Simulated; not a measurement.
# W2Ge4, a composed functional: a self-consistent calculation at fixed positions

Program: an electronic-structure code (development build), plane waves with its own PAW datasets. The cell is strained, with displaced atoms. It was generated, and needn't be a real material.

## Input

Lengths are in Å, energies in eV and positions fractional. Keys for the starting density, mixing and convergence are left out.

```yaml
crystal:
  lattice:
    - [-1.654975, 1.536613, 4.471784]
    - [3.29394, 0.020849, -0.013719]
    - [0.041698, 6.580435, -0.146008]
  atoms:
    - { symbol: W, position: [0.997919, 0.98591, 0.996737] }
    - { symbol: W, position: [0.00562, 0.981258, 0.491074] }
    - { symbol: Ge, position: [0.656663, 0.332587, 0.835216] }
    - { symbol: Ge, position: [0.663488, 0.331621, 0.328143] }
    - { symbol: Ge, position: [0.344881, 0.667356, 0.669987] }
    - { symbol: Ge, position: [0.335534, 0.661914, 0.183715] }
kpoints:
  mp_grid: { grid: [4, 6, 3], shift: [0.5, 0.5, 0.5] }
magnetization:
  spin_polarized: false
scf:
  occupations: { method: fermi_dirac, width: 0.0362 }
  lower_state_search: "off"
hamiltonian:
  pseudopotentials: { kind: paw }
  xc: { exchange: { rpw86: 0.79, pbe: 0.21 }, correlation: pbesol }
basis:
  ecutwfc: 420
```

## Result

- Free energy: -38215.1175 eV per cell, -6369.1862 eV per atom (its zero depends on the PAW datasets)
- Energy extrapolated to zero smearing: -38215.1092 eV per cell
- Valence electrons: 84
- k-points at the start of the run: 36
- Spin: not polarised

Electrons near each atom are the smooth valence density's integral over a sphere (radii in Å: W 1.40, Ge 1.40). The spheres may overlap, only waves up to 11 Å⁻¹ are summed, and the values aren't ionic charges.

| Atom | Electrons |
|---|---|
| W 1 | 12.28 |
| W 2 | 12.33 |
| Ge 3 | 13.10 |
| Ge 4 | 13.16 |
| Ge 5 | 13.10 |
| Ge 6 | 13.16 |

Long-wave Fourier components of the smooth valence density, as its integral over the cell times exp(-iG·r), in electrons:

| h k l | d, Å | Re | Im |
|---|---|---|---|
| 0 0 1 | 6.265 | -0.47 | -1.18 |
| 1 0 0 | 4.498 | -4.20 | -0.21 |
| 1 0 1 | 4.337 | 0.02 | 0.46 |
| 1 0 -1 | 3.217 | 0.50 | 1.85 |
| 0 0 2 | 3.132 | -6.93 | 2.44 |
| 1 -1 0 | 3.101 | -3.09 | -1.54 |
| 0 1 0 | 3.085 | -4.74 | 1.37 |
| 1 0 2 | 3.045 | -0.61 | 1.81 |
| 0 1 1 | 2.908 | 0.06 | -0.97 |
| 1 -1 1 | 2.886 | 0.52 | -0.02 |
| 1 -1 -1 | 2.683 | 0.14 | -1.11 |
| 0 1 -1 | 2.646 | 0.07 | -1.37 |
| 2 0 1 | 2.359 | 0.06 | 0.71 |
| 0 1 2 | 2.341 | 42.9 | 0.44 |

This state isn't known to be the ground state.
